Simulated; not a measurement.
# O2, a composed functional: a self-consistent calculation at fixed positions

Program: an electronic-structure code (development build), plane waves with its own PAW datasets. The system is an isolated atom, molecule or cluster in a periodic box.

## Input

Lengths are in Å, energies in eV and positions fractional. Keys for the starting density, mixing and convergence are left out.

```yaml
crystal:
  lattice:
    - [11.421599, 0.0, 0.0]
    - [0.0, 9.509289, 0.0]
    - [0.0, 0.0, 10.489422]
  atoms:
    - { symbol: O, position: [0.601522, 0.949408, 0.288464] }
    - { symbol: O, position: [0.590705, 0.067952, 0.344219] }
kpoints:
  mp_grid: { grid: [1, 1, 1], shift: [0.0, 0.0, 0.0] }
magnetization:
  spin_polarized: false
scf:
  occupations: { method: fermi_dirac }
  lower_state_search: "off"
hamiltonian:
  pseudopotentials: { kind: paw }
  xc: { exchange: slater, correlation: lyp }
basis:
  ecutwfc: 420
```

## Result

- Free energy: -1089.2760 eV per cell, -544.6380 eV per atom (its zero depends on the PAW datasets)
- Energy extrapolated to zero smearing: -1089.1374 eV per cell
- Valence electrons: 12
- k-points at the start of the run: 1
- Spin: not polarised

Electrons near each atom are the smooth valence density's integral over a sphere (radii in Å: O 0.95). The spheres may overlap, only waves up to 11 Å⁻¹ are summed, and the values aren't ionic charges.

| Atom | Electrons |
|---|---|
| O 1 | 5.66 |
| O 2 | 5.66 |

Long-wave Fourier components of the smooth valence density, as its integral over the cell times exp(-iG·r), in electrons:

| h k l | d, Å | Re | Im |
|---|---|---|---|
| 1 0 0 | 11.422 | -9.61 | 6.63 |
| 0 0 1 | 10.489 | -4.63 | -10.5 |
| 0 1 0 | 9.509 | 10.7 | -0.58 |
| 1 0 1 | 7.726 | 9.55 | 5.86 |
| 1 0 -1 | 7.726 | -2.06 | -10.9 |
| 1 1 0 | 7.308 | -8.38 | 6.49 |
| 1 -1 0 | 7.308 | -8.79 | 5.38 |
| 0 1 1 | 7.045 | -4.33 | -8.49 |
| 0 1 -1 | 7.045 | -3.89 | 10.3 |
| 1 1 1 | 5.996 | 8.33 | 4.51 |
| 1 1 -1 | 5.996 | -2.57 | -10.4 |
| 1 -1 1 | 5.996 | 8.72 | 6.03 |
| 1 -1 -1 | 5.996 | -1.20 | -9.00 |
| 2 0 0 | 5.711 | 3.82 | -10.1 |

This state isn't known to be the ground state.
